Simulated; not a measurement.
# Al2O2Cl2, a composed functional: a self-consistent calculation at fixed positions

Program: an electronic-structure code (development build), plane waves with its own PAW datasets. The cell matches entry 9009194 of the Crystallography Open Database, at 1.041 times its volume per atom.

## Input

Lengths are in Å, energies in eV and positions fractional. Keys for the starting density, mixing and convergence are left out.

```yaml
crystal:
  lattice:
    - [3.66831033, 0.0, 0.0]
    - [0.0, 3.65817688, 0.0]
    - [0.0, 0.0, 7.77235919]
  atoms:
    - { symbol: Al, position: [0.0, 0.5, 0.07] }
    - { symbol: Al, position: [0.5, 0.0, 0.93] }
    - { symbol: O, position: [0.0, 0.0, 0.94] }
    - { symbol: O, position: [0.5, 0.5, 0.06] }
    - { symbol: Cl, position: [0.0, 0.0, 0.3] }
    - { symbol: Cl, position: [0.5, 0.5, 0.7] }
kpoints:
  mp_grid: { grid: [5, 5, 3], shift: [0.0, 0.0, 0.5] }
magnetization:
  spin_polarized: false
scf:
  occupations: { method: gaussian, width: 0.0163 }
  lower_state_search: "off"
hamiltonian:
  pseudopotentials: { kind: paw }
  xc:
    exchange: { pbe: { weight: 1.0, kappa: 0.826, mu: 0.1478 } }
    correlation: pbesol
total_charge: -2
basis:
  ecutwfc: 420
```

## Result

- Free energy: -4308.1882 eV per cell, -718.0314 eV per atom (its zero depends on the PAW datasets)
- Energy extrapolated to zero smearing: -4308.1878 eV per cell
- Valence electrons: 34
- k-points at the start of the run: 18
- Spin: not polarised

Electrons near each atom are the smooth valence density's integral over a sphere (radii in Å: Al 1.40, O 0.95, Cl 1.28). The spheres may overlap, only waves up to 11 Å⁻¹ are summed, and the values aren't ionic charges.

| Atom | Electrons |
|---|---|
| Al 1 | 3.35 |
| Al 2 | 3.35 |
| O 3 | 5.89 |
| O 4 | 5.89 |
| Cl 5 | 6.36 |
| Cl 6 | 6.36 |

Long-wave Fourier components of the smooth valence density, as its integral over the cell times exp(-iG·r), in electrons:

| h k l | d, Å | Re | Im |
|---|---|---|---|
| 0 0 1 | 7.772 | 11.0 | 0.00 |
| 0 0 2 | 3.886 | 1.10 | 0.00 |
| 1 0 1 | 3.317 | 0.00 | -4.76 |
| 1 0 -1 | 3.317 | 0.00 | 4.76 |
| 0 1 1 | 3.310 | 0.00 | -3.53 |
| 0 1 -1 | 3.310 | 0.00 | 3.53 |
| 1 0 2 | 2.668 | 0.00 | 8.71 |
| 1 0 -2 | 2.668 | 0.00 | -8.71 |
| 0 1 2 | 2.664 | 0.00 | 9.54 |
| 0 1 -2 | 2.664 | 0.00 | -9.54 |
| 0 0 3 | 2.591 | 7.96 | 0.00 |
| 1 1 0 | 2.590 | 13.2 | 0.00 |
| 1 -1 0 | 2.590 | 13.2 | 0.00 |
| 1 1 1 | 2.457 | 5.44 | 0.00 |

This state isn't known to be the ground state.
